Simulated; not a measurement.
# Ba2Hg2O6, a composed functional: a self-consistent calculation at fixed positions

Program: an electronic-structure code (development build), plane waves with its own PAW datasets. The cell is a known structure type with other elements put in, at an estimated volume. It was generated, and needn't be a real material.

## Input

Lengths are in Å, energies in eV and positions fractional. Keys for the starting density, mixing and convergence are left out.

```yaml
crystal:
  lattice:
    - [3.002211, 2.993288, 4.226393]
    - [3.002211, -2.993288, 4.226393]
    - [3.03596, 2.993288, -4.226393]
  atoms:
    - { symbol: Ba, position: [0.249, 0.5034, 0.2544] }
    - { symbol: Ba, position: [0.751, 0.4966, 0.7456] }
    - { symbol: Hg, position: [0.0, 0.0, 0.0] }
    - { symbol: Hg, position: [0.5, 0.0, 0.5] }
    - { symbol: O, position: [0.2611, 0.0664, 0.8053] }
    - { symbol: O, position: [0.7389, 0.9336, 0.1947] }
    - { symbol: O, position: [0.22253, 0.0043, 0.29777] }
    - { symbol: O, position: [0.29347, 0.4797, 0.70223] }
    - { symbol: O, position: [0.77747, 0.9957, 0.70223] }
    - { symbol: O, position: [0.70653, 0.5203, 0.29777] }
kpoints:
  mp_grid: { grid: [4, 4, 4], shift: [0.5, 0.5, 0.5] }
magnetization:
  spin_polarized: false
scf:
  occupations: { method: cold, width: 0.0107 }
  lower_state_search: "off"
hamiltonian:
  pseudopotentials: { kind: paw }
  xc: { exchange: r2scan, correlation: pbesol }
basis:
  ecutwfc: 500
```

## Result

- Free energy: -43049.5823 eV per cell, -4304.9582 eV per atom (its zero depends on the PAW datasets)
- Energy extrapolated to zero smearing: -43049.5823 eV per cell
- Valence electrons: 96
- k-points at the start of the run: 22
- Spin: not polarised

Electrons near each atom are the smooth valence density's integral over a sphere (radii in Å: Ba 1.40, Hg 1.40, O 0.95). The spheres may overlap, only waves up to 11 Å⁻¹ are summed, and the values aren't ionic charges.

| Atom | Electrons |
|---|---|
| Ba 1 | 7.37 |
| Ba 2 | 7.37 |
| Hg 3 | 18.54 |
| Hg 4 | 19.03 |
| O 5 | 5.62 |
| O 6 | 5.62 |
| O 7 | 5.62 |
| O 8 | 5.62 |
| O 9 | 5.62 |
| O 10 | 5.62 |

Long-wave Fourier components of the smooth valence density, as its integral over the cell times exp(-iG·r), in electrons:

| h k l | d, Å | Re | Im |
|---|---|---|---|
| 0 0 1 | 4.923 | -3.02 | 0.00 |
| 1 1 0 | 4.904 | -1.66 | 0.00 |
| 0 1 -1 | 4.885 | -1.66 | 0.00 |
| 1 0 0 | 4.885 | -1.66 | 0.00 |
| 0 1 0 | 4.251 | 29.2 | 0.00 |
| 1 0 1 | 4.251 | 29.2 | 0.00 |
| 1 1 -1 | 4.226 | 28.0 | 0.00 |
| 1 1 1 | 3.019 | 19.8 | 0.00 |
| 0 1 -2 | 3.002 | 23.3 | 0.00 |
| 1 0 -1 | 3.002 | 23.3 | 0.00 |
| 1 -1 1 | 2.993 | 22.4 | 0.00 |
| 1 2 -1 | 2.993 | 23.4 | 0.00 |
| 2 1 0 | 2.993 | 23.4 | 0.00 |
| 0 1 1 | 2.571 | 6.71 | 0.00 |

This state isn't known to be the ground state.
